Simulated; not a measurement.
# Ge3Rh2, LDA: a self-consistent calculation at fixed positions

Program: an electronic-structure code (development build), plane waves with its own PAW datasets. The cell is a known structure type with other elements put in, then strained and with its atoms displaced. It was generated, and needn't be a real material.

## Input

Lengths are in Å, energies in eV and positions fractional. Keys for the starting density, mixing and convergence are left out.

```yaml
crystal:
  lattice:
    - [0.007409, 4.063895, -0.019026]
    - [4.050977, 0.007409, 0.032322]
    - [1.991218, 2.058005, -4.758113]
  atoms:
    - { symbol: Ge, position: [0.023328, 0.95979, 0.067101] }
    - { symbol: Ge, position: [0.362447, 0.298855, 0.271658] }
    - { symbol: Ge, position: [0.628368, 0.649945, 0.772008] }
    - { symbol: Rh, position: [0.82198, 0.231169, 0.489708] }
    - { symbol: Rh, position: [0.242727, 0.734868, 0.560314] }
kpoints:
  mp_grid: { grid: [5, 5, 4], shift: [0.5, 0.0, 0.0] }
magnetization:
  spin_polarized: true
  magnetic_field: -76.86
scf:
  occupations: { method: gaussian, width: 0.0445 }
hamiltonian:
  pseudopotentials: { kind: paw }
  xc: lda
basis:
  ecutwfc: 420
```

## Result

- Free energy: -25203.3030 eV per cell, -5040.6606 eV per atom (its zero depends on the PAW datasets)
- Energy extrapolated to zero smearing: -25203.3014 eV per cell
- Valence electrons: 76
- k-points at the start of the run: 51
- Spin: collinear, with every site's spin moment under 0.01 μB

Electrons near each atom are the smooth valence density's integral over a sphere (radii in Å: Ge 1.40, Rh 1.40). The spheres may overlap, only waves up to 11 Å⁻¹ are summed, and the values aren't ionic charges.

| Atom | Electrons |
|---|---|
| Ge 1 | 12.61 |
| Ge 2 | 14.07 |
| Ge 3 | 13.71 |
| Rh 4 | 16.91 |
| Rh 5 | 16.77 |

Long-wave Fourier components of the smooth valence density, as its integral over the cell times exp(-iG·r), in electrons:

| h k l | d, Å | Re | Im |
|---|---|---|---|
| 0 0 1 | 4.764 | -16.3 | -0.52 |
| 1 0 1 | 3.751 | -7.55 | -3.79 |
| 0 1 0 | 3.749 | 1.09 | 1.15 |
| 1 0 0 | 3.725 | 2.23 | -3.24 |
| 0 1 1 | 3.707 | -14.5 | -1.94 |
| 1 1 1 | 2.874 | 6.47 | 3.27 |
| 1 -1 0 | 2.863 | 7.69 | 0.08 |
| 0 1 -1 | 2.519 | 25.2 | 10.9 |
| 1 0 2 | 2.514 | 13.0 | -8.29 |
| 1 0 -1 | 2.491 | 12.7 | 4.85 |
| 0 1 2 | 2.480 | 22.5 | -7.24 |
| 1 -1 1 | 2.474 | 17.3 | -13.0 |
| 1 1 0 | 2.466 | 19.5 | -2.01 |
| 1 1 2 | 2.456 | 28.2 | -13.1 |

This state isn't known to be the ground state.
